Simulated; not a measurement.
# K2OsCl6, r2SCAN: a self-consistent calculation at fixed positions

Program: an electronic-structure code (development build), plane waves with its own PAW datasets. The cell is strained, with displaced atoms. It was generated, and needn't be a real material.

## Input

Lengths are in Å, energies in eV and positions fractional. Keys for the starting density, mixing and convergence are left out.

```yaml
crystal:
  lattice:
    - [-0.007903, 4.710582, 4.862887]
    - [4.830004, -0.040367, 4.895351]
    - [4.782278, 4.69532, 0.007359]
  atoms:
    - { symbol: K, position: [0.27667, 0.288825, 0.214123] }
    - { symbol: K, position: [0.759511, 0.714751, 0.755217] }
    - { symbol: Os, position: [0.023121, 0.997928, 0.983717] }
    - { symbol: Cl, position: [0.758416, 0.271444, 0.226164] }
    - { symbol: Cl, position: [0.218803, 0.773446, 0.252705] }
    - { symbol: Cl, position: [0.238409, 0.789422, 0.734898] }
    - { symbol: Cl, position: [0.726376, 0.254637, 0.756667] }
    - { symbol: Cl, position: [0.259927, 0.255783, 0.713157] }
    - { symbol: Cl, position: [0.74677, 0.740129, 0.26445] }
kpoints:
  mp_grid: { grid: [3, 3, 3], shift: [0.0, 0.5, 0.0] }
magnetization:
  spin_polarized: false
scf:
  occupations: { method: gaussian, width: 0.0479 }
  lower_state_search: "off"
hamiltonian:
  pseudopotentials: { kind: paw }
  xc: r2scan
basis:
  ecutwfc: 500
```

## Result

- Free energy: -20995.0306 eV per cell, -2332.7812 eV per atom (its zero depends on the PAW datasets)
- Energy extrapolated to zero smearing: -20995.0260 eV per cell
- Valence electrons: 76
- k-points at the start of the run: 14
- Spin: not polarised

Electrons near each atom are the smooth valence density's integral over a sphere (radii in Å: K 1.40, Os 1.40, Cl 1.28). The spheres may overlap, only waves up to 11 Å⁻¹ are summed, and the values aren't ionic charges.

| Atom | Electrons |
|---|---|
| K 1 | 7.81 |
| K 2 | 7.81 |
| Os 3 | 14.80 |
| Cl 4 | 6.22 |
| Cl 5 | 6.33 |
| Cl 6 | 6.33 |
| Cl 7 | 6.21 |
| Cl 8 | 6.22 |
| Cl 9 | 6.18 |

Long-wave Fourier components of the smooth valence density, as the integral over the cell of the density times exp(-iG·r), in electrons:

| h k l | d, Å | Re | Im |
|---|---|---|---|
| 0 1 0 | 5.591 | 10.6 | -0.10 |
| 1 0 0 | 5.542 | 12.8 | -1.56 |
| 1 1 1 | 5.528 | 16.2 | -0.39 |
| 0 0 1 | 5.517 | 13.6 | 1.38 |
| 1 1 0 | 4.875 | 9.82 | -0.96 |
| 0 1 1 | 4.810 | 9.47 | 0.65 |
| 1 0 1 | 4.723 | 9.41 | 0.10 |
| 1 2 1 | 3.438 | 12.3 | 0.57 |
| 1 0 -1 | 3.410 | 12.3 | -1.51 |
| 0 1 -1 | 3.401 | 11.9 | -3.57 |
| 1 -1 0 | 3.390 | 13.0 | -6.75 |
| 2 1 1 | 3.383 | 12.5 | -5.90 |
| 1 1 2 | 3.350 | 12.5 | 1.77 |
| 1 2 0 | 2.942 | 15.5 | -1.88 |

This state isn't known to be the ground state.
